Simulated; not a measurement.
# TiBNi2TaGa, PBE: a self-consistent calculation at fixed positions

Program: an electronic-structure code (development build), plane waves with its own PAW datasets. The cell is a stack of two films. It was generated, and needn't be a real material.

## Input

Lengths are in Å, energies in eV and positions fractional. Keys for the starting density, mixing and convergence are left out.

```yaml
crystal:
  lattice:
    - [3.459968, -0.006485, -0.000148]
    - [1.724368, 3.002925, 0.000308]
    - [-0.000297, 0.000887, 6.988305]
  atoms:
    - { symbol: Ti, position: [0.264795, 0.336469, 0.129244] }
    - { symbol: B, position: [0.922795, 0.993956, 0.074284] }
    - { symbol: Ni, position: [0.107786, 0.757715, 0.563607] }
    - { symbol: Ni, position: [0.779737, 0.403496, 0.88548] }
    - { symbol: Ta, position: [0.42824, 0.080356, 0.735794] }
    - { symbol: Ga, position: [0.699887, 0.437056, 0.380352] }
kpoints:
  mp_grid: { grid: [6, 6, 3], shift: [0.0, 0.0, 0.5] }
magnetization:
  spin_polarized: false
scf:
  occupations: { method: fermi_dirac, width: 0.0747 }
  lower_state_search: "off"
hamiltonian:
  pseudopotentials: { kind: paw }
  xc: pbe
basis:
  ecutwfc: 420
```

## Result

- Free energy: -28045.8537 eV per cell, -4674.3089 eV per atom (its zero depends on the PAW datasets)
- Energy extrapolated to zero smearing: -28045.8112 eV per cell
- Valence electrons: 77
- k-points at the start of the run: 56
- Spin: not polarised

Electrons near each atom are the smooth valence density's integral over a sphere (radii in Å: Ti 1.40, B 1.15, Ni 1.38, Ta 1.40, Ga 1.40). The spheres may overlap, only waves up to 11 Å⁻¹ are summed, and the values aren't ionic charges.

| Atom | Electrons |
|---|---|
| Ti 1 | 11.78 |
| B 2 | 3.35 |
| Ni 3 | 18.43 |
| Ni 4 | 18.91 |
| Ta 5 | 11.89 |
| Ga 6 | 12.42 |

Long-wave Fourier components of the smooth valence density, as its integral over the cell times exp(-iG·r), in electrons:

| h k l | d, Å | Re | Im |
|---|---|---|---|
| 0 0 1 | 6.988 | -2.84 | 11.8 |
| 0 0 2 | 3.494 | 5.71 | 2.70 |
| 0 1 0 | 3.006 | -15.5 | -7.05 |
| 1 0 0 | 3.004 | 5.06 | 3.94 |
| 1 1 0 | 2.994 | 9.36 | -3.67 |
| 0 1 1 | 2.762 | -8.35 | -13.2 |
| 0 1 -1 | 2.761 | -0.77 | -24.7 |
| 1 0 -1 | 2.760 | -2.80 | 5.18 |
| 1 0 1 | 2.759 | -6.24 | 9.30 |
| 1 1 1 | 2.752 | -7.92 | -9.16 |
| 1 1 -1 | 2.752 | -12.9 | -10.4 |
| 0 0 3 | 2.329 | -8.96 | 5.52 |
| 0 1 2 | 2.279 | 8.18 | -5.95 |
| 0 1 -2 | 2.279 | -17.1 | 24.6 |

This state isn't known to be the ground state.
